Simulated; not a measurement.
# Si8Pd8La4, r2SCAN: a self-consistent calculation at fixed positions

Program: an electronic-structure code (development build), plane waves with its own PAW datasets. The cell is a crystal's, with a point defect. It was generated, and needn't be a real material.

## Input

Lengths are in Å, energies in eV and positions fractional. Keys for the starting density, mixing and convergence are left out.

```yaml
crystal:
  lattice:
    - [2.058269, 2.134667, 4.982392]
    - [6.444141, -2.085751, -5.119947]
    - [2.241852, 6.574846, -5.135583]
  atoms:
    - { symbol: Si, position: [0.233353, 0.057345, 0.650978] }
    - { symbol: Pd, position: [0.689525, 0.56684, 0.606773] }
    - { symbol: Pd, position: [0.967437, 0.335642, 0.10665] }
    - { symbol: Pd, position: [0.43034, 0.817988, 0.140199] }
    - { symbol: Pd, position: [0.528973, 0.167197, 0.902841] }
    - { symbol: Pd, position: [0.079626, 0.692305, 0.845855] }
    - { symbol: Pd, position: [0.291331, 0.451795, 0.357769] }
    - { symbol: Pd, position: [0.803935, 0.97866, 0.379351] }
    - { symbol: Pd, position: [0.219434, 0.15163, 0.3369] }
    - { symbol: Si, position: [0.72839, 0.669242, 0.291711] }
    - { symbol: Si, position: [0.943396, 0.404735, 0.769403] }
    - { symbol: Si, position: [0.428245, 0.875061, 0.807153] }
    - { symbol: Si, position: [0.5506, 0.087511, 0.220197] }
    - { symbol: Si, position: [0.035312, 0.606998, 0.200183] }
    - { symbol: Si, position: [0.353182, 0.364673, 0.70904] }
    - { symbol: Si, position: [0.770643, 0.862485, 0.683243] }
    - { symbol: La, position: [0.007077, 0.987893, 0.021643] }
    - { symbol: La, position: [0.464451, 0.532787, 0.967278] }
    - { symbol: La, position: [0.766478, 0.283871, 0.505405] }
    - { symbol: La, position: [0.2665, 0.757154, 0.485286] }
kpoints:
  mp_grid: { grid: [4, 3, 3], shift: [0.0, 0.0, 0.0] }
magnetization:
  spin_polarized: false
scf:
  occupations: { method: fermi_dirac }
  lower_state_search: "off"
hamiltonian:
  pseudopotentials: { kind: paw }
  xc: r2scan
basis:
  ecutwfc: 500
```

## Result

- Free energy: -86069.1449 eV per cell, -4303.4572 eV per atom (its zero depends on the PAW datasets)
- Energy extrapolated to zero smearing: -86068.9951 eV per cell
- Valence electrons: 220
- k-points at the start of the run: 19
- Spin: not polarised

Electrons near each atom are the smooth valence density's integral over a sphere (radii in Å: Si 1.40, Pd 1.40, La 1.40). The spheres may overlap, only waves up to 11 Å⁻¹ are summed, and the values aren't ionic charges.

| Atom | Electrons |
|---|---|
| Si 1 | 3.49 |
| Pd 2 | 17.73 |
| Pd 3 | 17.36 |
| Pd 4 | 17.60 |
| Pd 5 | 17.51 |
| Pd 6 | 17.69 |
| Pd 7 | 17.54 |
| Pd 8 | 17.78 |
| Pd 9 | 17.60 |
| Si 10 | 3.57 |
| Si 11 | 3.52 |
| Si 12 | 4.20 |
| Si 13 | 3.89 |
| Si 14 | 3.75 |
| Si 15 | 3.81 |
| Si 16 | 3.44 |
| La 17 | 8.20 |
| La 18 | 8.28 |
| La 19 | 8.26 |
| La 20 | 8.25 |

Long-wave Fourier components of the smooth valence density, as the integral over the cell of the density times exp(-iG·r), in electrons:

| h k l | d, Å | Re | Im |
|---|---|---|---|
| 0 0 1 | 8.030 | 0.51 | -22.7 |
| 0 1 0 | 7.497 | -4.35 | -2.27 |
| 0 1 1 | 6.767 | -8.98 | -15.4 |
| 1 0 0 | 5.454 | -3.22 | -10.9 |
| 1 -1 0 | 5.263 | -5.89 | 9.22 |
| 1 -1 -1 | 5.035 | -78.8 | 9.26 |
| 0 1 -1 | 4.726 | 20.1 | 16.3 |
| 1 0 -1 | 4.544 | 17.7 | -4.52 |
| 1 0 1 | 4.479 | -17.4 | -14.7 |
| 0 1 2 | 4.192 | 13.3 | 12.3 |
| 0 0 2 | 4.015 | 5.46 | 23.4 |
| 0 2 1 | 3.961 | 0.90 | -4.11 |
| 1 -1 1 | 3.959 | 10.1 | -15.0 |
| 1 -2 -1 | 3.891 | 0.55 | -3.50 |

This state isn't known to be the ground state.
